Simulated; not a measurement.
# Ag2Br2, PBE: a self-consistent calculation at fixed positions

Program: an electronic-structure code (development build), plane waves with its own PAW datasets. The cell is disordered. It was generated, and needn't be a real material.

## Input

Lengths are in Å, energies in eV and positions fractional. Keys for the starting density, mixing and convergence are left out.

```yaml
crystal:
  lattice:
    - [4.8207, -1.032638, 0.220656]
    - [-0.219315, 4.676061, 0.214052]
    - [-0.255265, 0.952574, 4.750084]
  atoms:
    - { symbol: Ag, position: [0.938205, 0.067521, 0.175988] }
    - { symbol: Ag, position: [0.534741, 0.107529, 0.649429] }
    - { symbol: Br, position: [0.92868, 0.672035, 0.767846] }
    - { symbol: Br, position: [0.289684, 0.618848, 0.344306] }
kpoints:
  mp_grid: { grid: [4, 4, 4], shift: [0.5, 0.5, 0.5] }
magnetization:
  spin_polarized: false
scf:
  occupations: { method: fermi_dirac }
  lower_state_search: "off"
hamiltonian:
  pseudopotentials: { kind: paw }
  xc: pbe
basis:
  ecutwfc: 420
```

## Result

- Free energy: -20747.2414 eV per cell, -5186.8104 eV per atom (its zero depends on the PAW datasets)
- Energy extrapolated to zero smearing: -20747.2348 eV per cell
- Valence electrons: 52
- k-points at the start of the run: 32
- Spin: not polarised

Electrons near each atom are the smooth valence density's integral over a sphere (radii in Å: Ag 1.40, Br 1.40). The spheres may overlap, only waves up to 11 Å⁻¹ are summed, and the values aren't ionic charges.

| Atom | Electrons |
|---|---|
| Ag 1 | 17.78 |
| Ag 2 | 17.76 |
| Br 3 | 6.01 |
| Br 4 | 6.03 |

Long-wave Fourier components of the smooth valence density, as its integral over the cell times exp(-iG·r), in electrons:

| h k l | d, Å | Re | Im |
|---|---|---|---|
| 1 0 0 | 4.775 | 2.39 | 6.84 |
| 0 0 1 | 4.705 | -4.42 | -0.60 |
| 0 1 0 | 4.403 | 20.5 | -8.68 |
| 1 -1 0 | 3.732 | -5.01 | 3.68 |
| 0 1 1 | 3.684 | 1.37 | -0.49 |
| 1 0 1 | 3.374 | 12.3 | -15.6 |
| 1 0 -1 | 3.329 | 16.2 | 20.7 |
| 1 -1 -1 | 3.242 | -6.96 | 22.5 |
| 1 1 0 | 2.898 | 4.74 | 12.2 |
| 0 1 -1 | 2.889 | -0.57 | 3.44 |
| 1 -1 1 | 2.684 | 25.8 | -9.27 |
| 1 1 1 | 2.673 | 0.28 | -25.5 |
| 2 0 0 | 2.387 | 16.4 | 4.90 |
| 2 -1 0 | 2.358 | 15.8 | 11.0 |

This state isn't known to be the ground state.
